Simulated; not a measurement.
# PdOsGa3, a composed functional: a self-consistent calculation at fixed positions

Program: an electronic-structure code (development build), plane waves with its own PAW datasets. The cell is a known structure type with other elements put in, at an estimated volume. It was generated, and needn't be a real material.

## Input

Lengths are in Å, energies in eV and positions fractional. Keys for the starting density, mixing and convergence are left out.

```yaml
crystal:
  lattice:
    - [0.0, 3.99395536, 0.0]
    - [3.99395536, 0.0, 0.0]
    - [1.99697818, 1.99697818, -5.0123957]
  atoms:
    - { symbol: Pd, position: [0.1352, 0.1352, 0.7296] }
    - { symbol: Os, position: [0.52181, 0.52181, 0.95638] }
    - { symbol: Ga, position: [0.884, 0.384, 0.232] }
    - { symbol: Ga, position: [0.384, 0.884, 0.232] }
    - { symbol: Ga, position: [0.75099, 0.75099, 0.49802] }
kpoints:
  mp_grid: { grid: [5, 5, 4], shift: [0.0, 0.0, 0.5] }
magnetization:
  spin_polarized: false
scf:
  occupations: { method: fermi_dirac }
  lower_state_search: "off"
hamiltonian:
  pseudopotentials: { kind: paw }
  xc: { exchange: r2scan, correlation: pbesol }
basis:
  ecutwfc: 500
```

## Result

- Free energy: -29788.8369 eV per cell, -5957.7674 eV per atom (its zero depends on the PAW datasets)
- Energy extrapolated to zero smearing: -29788.8041 eV per cell
- Valence electrons: 73
- k-points at the start of the run: 30
- Spin: not polarised

Electrons near each atom are the smooth valence density's integral over a sphere (radii in Å: Pd 1.40, Os 1.40, Ga 1.40). The spheres may overlap, only waves up to 11 Å⁻¹ are summed, and the values aren't ionic charges.

| Atom | Electrons |
|---|---|
| Pd 1 | 17.07 |
| Os 2 | 15.09 |
| Ga 3 | 12.46 |
| Ga 4 | 12.46 |
| Ga 5 | 12.66 |

Long-wave Fourier components of the smooth valence density, as its integral over the cell times exp(-iG·r), in electrons:

| h k l | d, Å | Re | Im |
|---|---|---|---|
| 0 0 1 | 5.012 | 1.97 | -3.65 |
| 0 1 1 | 3.710 | -1.96 | -1.48 |
| 0 1 0 | 3.710 | -1.96 | 1.48 |
| 1 0 0 | 3.710 | -1.96 | 1.48 |
| 1 0 1 | 3.710 | -1.96 | -1.48 |
| 1 1 1 | 2.824 | 11.0 | 0.00 |
| 1 -1 0 | 2.824 | 11.0 | 0.00 |
| 0 1 2 | 2.563 | -15.6 | 11.0 |
| 0 1 -1 | 2.563 | -15.6 | -11.0 |
| 1 0 2 | 2.563 | -15.6 | 11.0 |
| 1 0 -1 | 2.563 | -15.6 | -11.0 |
| 0 0 2 | 2.506 | -11.1 | -2.30 |
| 1 1 2 | 2.461 | -4.25 | 27.5 |
| 1 -1 -1 | 2.461 | -4.25 | -27.5 |

This state isn't known to be the ground state.
